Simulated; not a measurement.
# BeH3, PBE: a self-consistent calculation at fixed positions

Program: an electronic-structure code (development build), plane waves with its own PAW datasets. The cell is a crystal's, with a point defect. It was generated, and needn't be a real material.

## Input

Lengths are in Å, energies in eV and positions fractional. Keys for the starting density, mixing and convergence are left out.

```yaml
crystal:
  lattice:
    - [3.384305, -0.019493, -0.073257]
    - [-0.019493, 3.347333, 0.032308]
    - [-0.073257, 0.032308, 3.341252]
  atoms:
    - { symbol: Be, position: [0.055062, 0.004258, 0.996781] }
    - { symbol: H, position: [0.982541, 0.008489, 0.478483] }
    - { symbol: H, position: [0.531666, 0.979026, 0.032523] }
    - { symbol: H, position: [0.981009, 0.502269, 0.987877] }
kpoints:
  mp_grid: { grid: [5, 5, 5], shift: [0.5, 0.5, 0.5] }
magnetization:
  spin_polarized: false
scf:
  occupations: { method: methfessel_paxton, width: 0.0508 }
  lower_state_search: "off"
hamiltonian:
  pseudopotentials: { kind: paw }
  xc: pbe
basis:
  ecutwfc: 420
```

## Result

- Free energy: -138.0331 eV per cell, -34.5083 eV per atom (its zero depends on the PAW datasets)
- Energy extrapolated to zero smearing: -138.0329 eV per cell
- Valence electrons: 5
- k-points at the start of the run: 63
- Spin: not polarised

Electrons near each atom are the smooth valence density's integral over a sphere (radii in Å: Be 1.31, H 0.66). The spheres may overlap, only waves up to 11 Å⁻¹ are summed, and the values aren't ionic charges.

| Atom | Electrons |
|---|---|
| Be 1 | 1.82 |
| H 2 | 0.59 |
| H 3 | 0.59 |
| H 4 | 0.59 |

Long-wave Fourier components of the smooth valence density, as its integral over the cell times exp(-iG·r), in electrons:

| h k l | d, Å | Re | Im |
|---|---|---|---|
| 1 0 0 | 3.382 | 1.32 | 0.07 |
| 0 1 0 | 3.347 | 1.31 | 0.05 |
| 0 0 1 | 3.338 | 1.32 | -0.19 |
| 1 0 -1 | 2.429 | -0.35 | -0.03 |
| 1 -1 0 | 2.392 | -0.34 | 0.11 |
| 0 1 1 | 2.386 | -0.35 | -0.13 |
| 1 1 0 | 2.366 | -0.36 | -0.07 |
| 0 1 -1 | 2.341 | -0.36 | 0.32 |
| 1 0 1 | 2.326 | -0.31 | 0.09 |
| 1 -1 -1 | 1.986 | -1.19 | 0.03 |
| 1 1 -1 | 1.946 | -1.15 | -0.02 |
| 1 1 1 | 1.915 | -1.11 | -0.05 |
| 1 -1 1 | 1.905 | -1.06 | -0.01 |
| 2 0 0 | 1.691 | 0.87 | 0.03 |

This state isn't known to be the ground state.
